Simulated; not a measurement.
# B10W4H, PBE: a self-consistent calculation at fixed positions

Program: an electronic-structure code (development build), plane waves with its own PAW datasets. The cell is a crystal's, with a point defect. It was generated, and needn't be a real material.

## Input

Lengths are in Å, energies in eV and positions fractional. Keys for the starting density, mixing and convergence are left out.

```yaml
crystal:
  lattice:
    - [4.645641, 2.660862, 0.06907]
    - [-1.572297, 2.702, 0.023715]
    - [0.064421, -1.700691, 7.317042]
  atoms:
    - { symbol: B, position: [0.082699, 0.269914, 0.562977] }
    - { symbol: B, position: [0.58577, 0.765857, 0.560664] }
    - { symbol: B, position: [0.436861, 0.219538, 0.436572] }
    - { symbol: B, position: [0.933683, 0.721091, 0.451729] }
    - { symbol: B, position: [0.170794, 0.521869, 0.020613] }
    - { symbol: B, position: [0.66883, 0.019305, 0.002719] }
    - { symbol: B, position: [0.33845, 0.00347, 0.991312] }
    - { symbol: B, position: [0.832395, 0.495789, 0.021128] }
    - { symbol: B, position: [0.248335, 0.786712, 0.498295] }
    - { symbol: B, position: [0.746612, 0.249186, 0.50992] }
    - { symbol: W, position: [0.02327, 0.142602, 0.220091] }
    - { symbol: W, position: [0.522121, 0.634249, 0.233814] }
    - { symbol: W, position: [0.452336, 0.343888, 0.777759] }
    - { symbol: W, position: [0.970221, 0.950146, 0.795541] }
    - { symbol: H, position: [0.18206, 0.0374, 0.605747] }
kpoints:
  mp_grid: { grid: [4, 6, 3], shift: [0.0, 0.0, 0.5] }
magnetization:
  spin_polarized: false
scf:
  occupations: { method: fermi_dirac }
  lower_state_search: "off"
hamiltonian:
  pseudopotentials: { kind: paw }
  xc: pbe
basis:
  ecutwfc: 420
```

## Result

- Free energy: -43104.6319 eV per cell, -2873.6421 eV per atom (its zero depends on the PAW datasets)
- Energy extrapolated to zero smearing: -43104.5392 eV per cell
- Valence electrons: 87
- k-points at the start of the run: 38
- Spin: not polarised

Electrons near each atom are the smooth valence density's integral over a sphere (radii in Å: B 1.15, W 1.40, H 0.66). The spheres may overlap, only waves up to 11 Å⁻¹ are summed, and the values aren't ionic charges.

| Atom | Electrons |
|---|---|
| B 1 | 3.96 |
| B 2 | 3.41 |
| B 3 | 3.54 |
| B 4 | 3.46 |
| B 5 | 3.43 |
| B 6 | 3.44 |
| B 7 | 3.44 |
| B 8 | 3.48 |
| B 9 | 3.86 |
| B 10 | 3.45 |
| W 11 | 12.76 |
| W 12 | 12.74 |
| W 13 | 12.74 |
| W 14 | 12.74 |
| H 15 | 1.24 |

Long-wave Fourier components of the smooth valence density, as its integral over the cell times exp(-iG·r), in electrons:

| h k l | d, Å | Re | Im |
|---|---|---|---|
| 0 0 1 | 7.338 | 4.00 | -0.12 |
| 1 0 0 | 5.330 | 0.52 | -1.98 |
| 1 0 -1 | 4.523 | 0.16 | 0.14 |
| 1 0 1 | 4.129 | 2.96 | 0.67 |
| 0 0 2 | 3.669 | -17.1 | 0.94 |
| 1 0 -2 | 3.167 | 1.37 | 1.60 |
| 0 1 0 | 3.067 | 3.69 | -4.55 |
| 0 1 -1 | 3.048 | -3.02 | -4.87 |
| 1 0 2 | 2.896 | 0.65 | 0.20 |
| 1 -1 0 | 2.688 | 17.7 | 2.66 |
| 2 0 0 | 2.665 | 21.0 | 1.56 |
| 1 1 -1 | 2.663 | 18.6 | 0.50 |
| 0 1 1 | 2.652 | 4.03 | 2.55 |
| 1 1 0 | 2.630 | 11.5 | -2.20 |

This state isn't known to be the ground state.
